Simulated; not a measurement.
# IAs4O6Cs, a composed functional: a self-consistent calculation at fixed positions

Program: an electronic-structure code (development build), plane waves with its own PAW datasets. The cell is a known structure type with other elements put in, at an estimated volume. It was generated, and needn't be a real material.

## Input

Lengths are in Å, energies in eV and positions fractional. Keys for the starting density, mixing and convergence are left out.

```yaml
crystal:
  lattice:
    - [2.65439, 4.597538, 0.0]
    - [-2.65439, 4.597538, 0.0]
    - [0.0, 0.0, 9.217232]
  atoms:
    - { symbol: I, position: [0.0, 0.0, 0.0] }
    - { symbol: As, position: [0.3333, 0.3334, 0.21503] }
    - { symbol: As, position: [0.6666, 0.6667, 0.21503] }
    - { symbol: As, position: [0.3333, 0.3334, 0.78497] }
    - { symbol: As, position: [0.6667, 0.6667, 0.78497] }
    - { symbol: O, position: [0.5, 0.5, 0.3209] }
    - { symbol: O, position: [0.5, 0.0, 0.3209] }
    - { symbol: O, position: [0.0, 0.5, 0.3209] }
    - { symbol: O, position: [0.0, 0.5, 0.6791] }
    - { symbol: O, position: [0.5, 0.0, 0.6791] }
    - { symbol: O, position: [0.5, 0.5, 0.6791] }
    - { symbol: Cs, position: [0.0, 0.0, 0.5] }
kpoints:
  mp_grid: { grid: [4, 4, 2], shift: [0.0, 0.0, 0.0] }
magnetization:
  spin_polarized: false
scf:
  occupations: { method: gaussian, width: 0.0264 }
  lower_state_search: "off"
hamiltonian:
  pseudopotentials: { kind: paw }
  xc: { exchange: { pbe: 0.75, rpbe: 0.25 }, correlation: lyp }
basis:
  ecutwfc: 420
```

## Result

- Free energy: -36021.6052 eV per cell, -3001.8004 eV per atom (its zero depends on the PAW datasets)
- Energy extrapolated to zero smearing: -36021.6052 eV per cell
- Valence electrons: 122
- k-points at the start of the run: 14
- Spin: not polarised

Electrons near each atom are the smooth valence density's integral over a sphere (radii in Å: I 1.40, As 1.40, O 0.95, Cs 1.40). The spheres may overlap, only waves up to 11 Å⁻¹ are summed, and the values aren't ionic charges.

| Atom | Electrons |
|---|---|
| I 1 | 15.15 |
| As 2 | 14.96 |
| As 3 | 14.96 |
| As 4 | 14.96 |
| As 5 | 14.96 |
| O 6 | 5.78 |
| O 7 | 5.78 |
| O 8 | 5.78 |
| O 9 | 5.78 |
| O 10 | 5.78 |
| O 11 | 5.78 |
| Cs 12 | 6.71 |

Long-wave Fourier components of the smooth valence density, as its integral over the cell times exp(-iG·r), in electrons:

| h k l | d, Å | Re | Im |
|---|---|---|---|
| 0 0 1 | 9.217 | 5.32 | 0.00 |
| 0 0 2 | 4.609 | -44.7 | 0.00 |
| 0 1 0 | 4.598 | -16.1 | 0.01 |
| 1 0 0 | 4.598 | -16.1 | 0.00 |
| 1 1 0 | 4.598 | -16.1 | 0.00 |
| 0 1 1 | 4.114 | 7.03 | 0.00 |
| 0 1 -1 | 4.114 | 7.03 | 0.00 |
| 1 0 1 | 4.114 | 7.03 | 0.01 |
| 1 0 -1 | 4.114 | 7.03 | -0.01 |
| 1 1 1 | 4.114 | 7.03 | -0.01 |
| 1 1 -1 | 4.114 | 7.03 | 0.01 |
| 0 1 2 | 3.255 | 38.9 | -0.01 |
| 0 1 -2 | 3.255 | 38.9 | -0.01 |
| 1 1 2 | 3.255 | 38.9 | -0.01 |

This state isn't known to be the ground state.
